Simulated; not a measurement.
# Te2Sn2, PBE: a self-consistent calculation at fixed positions

Program: an electronic-structure code (development build), plane waves with its own PAW datasets. The cell is a crystal's, with a point defect. It was generated, and needn't be a real material.

## Input

Lengths are in Å, energies in eV and positions fractional. Keys for the starting density, mixing and convergence are left out.

```yaml
crystal:
  lattice:
    - [-3.135993, 6.121695, 3.053294]
    - [3.185486, 0.021004, 3.06078]
    - [3.189856, 3.079462, 0.016634]
  atoms:
    - { symbol: Te, position: [0.308692, 0.773468, 0.482109] }
    - { symbol: Te, position: [0.760433, 0.356827, 0.499414] }
    - { symbol: Sn, position: [0.992507, 0.07859, 0.981024] }
    - { symbol: Sn, position: [0.542844, 0.494492, 0.964643] }
kpoints:
  mp_grid: { grid: [3, 5, 5], shift: [0.0, 0.5, 0.5] }
magnetization:
  spin_polarized: false
scf:
  occupations: { method: fermi_dirac, width: 0.0243 }
  lower_state_search: "off"
hamiltonian:
  pseudopotentials: { kind: paw }
  xc: pbe
basis:
  ecutwfc: 420
```

## Result

- Free energy: -26008.3528 eV per cell, -6502.0882 eV per atom (its zero depends on the PAW datasets)
- Energy extrapolated to zero smearing: -26008.3528 eV per cell
- Valence electrons: 60
- k-points at the start of the run: 38
- Spin: not polarised

Electrons near each atom are the smooth valence density's integral over a sphere (radii in Å: Te 1.40, Sn 1.40). The spheres may overlap, only waves up to 11 Å⁻¹ are summed, and the values aren't ionic charges.

| Atom | Electrons |
|---|---|
| Te 1 | 14.11 |
| Te 2 | 14.25 |
| Sn 3 | 12.11 |
| Sn 4 | 12.29 |

Long-wave Fourier components of the smooth valence density, as its integral over the cell times exp(-iG·r), in electrons:

| h k l | d, Å | Re | Im |
|---|---|---|---|
| 1 0 0 | 7.122 | -3.82 | 4.75 |
| 0 1 1 | 3.821 | 6.20 | -8.37 |
| 1 0 1 | 3.709 | 1.97 | 1.68 |
| 0 1 0 | 3.693 | -6.36 | -2.50 |
| 1 1 1 | 3.598 | 0.16 | 8.34 |
| 0 0 1 | 3.572 | -3.19 | 1.89 |
| 1 -1 0 | 3.566 | -2.54 | -1.75 |
| 2 0 0 | 3.561 | -1.45 | 4.73 |
| 1 -1 -1 | 3.175 | 32.5 | 1.61 |
| 2 0 1 | 3.065 | 33.2 | -7.71 |
| 1 1 0 | 3.050 | 30.8 | -16.6 |
| 2 -1 0 | 2.847 | 9.49 | 8.27 |
| 1 0 -1 | 2.846 | 4.41 | 2.11 |
| 2 1 1 | 2.824 | -0.18 | 0.19 |

This state isn't known to be the ground state.
